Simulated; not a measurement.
# In2Se, PBE: a self-consistent calculation at fixed positions

Program: an electronic-structure code (development build), plane waves with its own PAW datasets. The cell is a known structure type with other elements put in, then strained and with its atoms displaced. It was generated, and needn't be a real material.

## Input

Lengths are in Å, energies in eV and positions fractional. Keys for the starting density, mixing and convergence are left out.

```yaml
crystal:
  lattice:
    - [-0.004736, 3.173876, 3.128724]
    - [3.148256, -0.001673, 3.125661]
    - [3.167475, 3.190031, -0.020891]
  atoms:
    - { symbol: In, position: [0.239828, 0.244918, 0.219663] }
    - { symbol: In, position: [0.748278, 0.742955, 0.754646] }
    - { symbol: Se, position: [0.012716, 0.94816, 0.023271] }
kpoints:
  mp_grid: { grid: [5, 5, 5], shift: [0.5, 0.0, 0.5] }
magnetization:
  spin_polarized: false
scf:
  occupations: { method: fermi_dirac }
  lower_state_search: "off"
hamiltonian:
  pseudopotentials: { kind: paw }
  xc: pbe
basis:
  ecutwfc: 420
```

## Result

- Free energy: -16662.6781 eV per cell, -5554.2260 eV per atom (its zero depends on the PAW datasets)
- Energy extrapolated to zero smearing: -16662.6538 eV per cell
- Valence electrons: 42
- k-points at the start of the run: 63
- Spin: not polarised

Electrons near each atom are the smooth valence density's integral over a sphere (radii in Å: In 1.40, Se 1.40). The spheres may overlap, only waves up to 11 Å⁻¹ are summed, and the values aren't ionic charges.

| Atom | Electrons |
|---|---|
| In 1 | 11.68 |
| In 2 | 11.65 |
| Se 3 | 15.28 |

Long-wave Fourier components of the smooth valence density, as its integral over the cell times exp(-iG·r), in electrons:

| h k l | d, Å | Re | Im |
|---|---|---|---|
| 0 0 1 | 3.671 | 13.9 | -1.61 |
| 1 0 0 | 3.646 | 12.5 | -0.95 |
| 0 1 0 | 3.641 | 11.4 | 3.87 |
| 1 1 1 | 3.638 | 9.81 | 0.85 |
| 1 0 1 | 3.183 | -4.63 | -4.35 |
| 0 1 1 | 3.160 | -4.58 | 0.13 |
| 1 1 0 | 3.138 | -4.83 | 1.52 |
| 1 1 2 | 2.248 | 19.2 | 2.11 |
| 0 1 -1 | 2.241 | 18.7 | 3.50 |
| 1 -1 0 | 2.237 | 19.0 | -3.45 |
| 1 0 -1 | 2.235 | 19.6 | 0.10 |
| 2 1 1 | 2.228 | 19.3 | 2.24 |
| 1 2 1 | 2.218 | 18.5 | 5.66 |
| 1 0 2 | 1.922 | 4.78 | -3.16 |

This state isn't known to be the ground state.
